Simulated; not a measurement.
# K4Ag2Sb2, PBE: a self-consistent calculation at fixed positions

Program: an electronic-structure code (development build), plane waves with its own PAW datasets. The cell matches entry 7209345 of the Crystallography Open Database, at 1.004 times its volume per atom.

## Input

Lengths are in Å, energies in eV and positions fractional. Keys for the starting density, mixing and convergence are left out.

```yaml
crystal:
  lattice:
    - [5.227501, 4.150956, 0.0]
    - [5.227501, -4.150956, 0.0]
    - [0.0, 0.0, -6.289024]
  atoms:
    - { symbol: K, position: [0.6822, 0.9744, 0.76] }
    - { symbol: K, position: [0.3178, 0.0256, 0.26] }
    - { symbol: K, position: [0.9744, 0.6822, 0.24] }
    - { symbol: K, position: [0.0256, 0.3178, 0.74] }
    - { symbol: Ag, position: [0.5023, 0.5023, 0.0] }
    - { symbol: Ag, position: [0.4977, 0.4977, 0.5] }
    - { symbol: Sb, position: [0.237, 0.763, 0.75] }
    - { symbol: Sb, position: [0.763, 0.237, 0.25] }
kpoints:
  mp_grid: { grid: [3, 3, 3], shift: [0.0, 0.0, 0.0] }
magnetization:
  spin_polarized: false
scf:
  occupations: { method: fermi_dirac }
  lower_state_search: "off"
hamiltonian:
  pseudopotentials: { kind: paw }
  xc: pbe
basis:
  ecutwfc: 420
```

## Result

- Free energy: -34304.5105 eV per cell, -4288.0638 eV per atom (its zero depends on the PAW datasets)
- Energy extrapolated to zero smearing: -34304.5101 eV per cell
- Valence electrons: 104
- k-points at the start of the run: 8
- Spin: not polarised

Electrons near each atom are the smooth valence density's integral over a sphere (radii in Å: K 1.40, Ag 1.40, Sb 1.40). The spheres may overlap, only waves up to 11 Å⁻¹ are summed, and the values aren't ionic charges.

| Atom | Electrons |
|---|---|
| K 1 | 7.83 |
| K 2 | 7.83 |
| K 3 | 7.83 |
| K 4 | 7.83 |
| Ag 5 | 18.06 |
| Ag 6 | 18.06 |
| Sb 7 | 13.18 |
| Sb 8 | 13.18 |

Long-wave Fourier components of the smooth valence density, as the integral over the cell of the density times exp(-iG·r), in electrons:

| h k l | d, Å | Re | Im |
|---|---|---|---|
| 0 1 0 | 6.502 | -23.6 | 0.00 |
| 1 0 0 | 6.502 | -23.6 | 0.00 |
| 1 1 0 | 5.228 | 42.2 | 0.00 |
| 0 1 1 | 4.520 | -13.5 | 1.35 |
| 0 1 -1 | 4.520 | 13.5 | 1.35 |
| 1 0 1 | 4.520 | 13.5 | 1.35 |
| 1 0 -1 | 4.520 | -13.5 | 1.35 |
| 1 -1 0 | 4.151 | 1.42 | 0.00 |
| 1 1 1 | 4.020 | 0.00 | 0.44 |
| 1 1 -1 | 4.020 | 0.00 | 0.44 |
| 1 -1 1 | 3.464 | -18.5 | 0.00 |
| 1 -1 -1 | 3.464 | 18.5 | 0.00 |
| 0 2 0 | 3.251 | 11.2 | 0.00 |
| 2 0 0 | 3.251 | 11.2 | 0.00 |

This state isn't known to be the ground state.
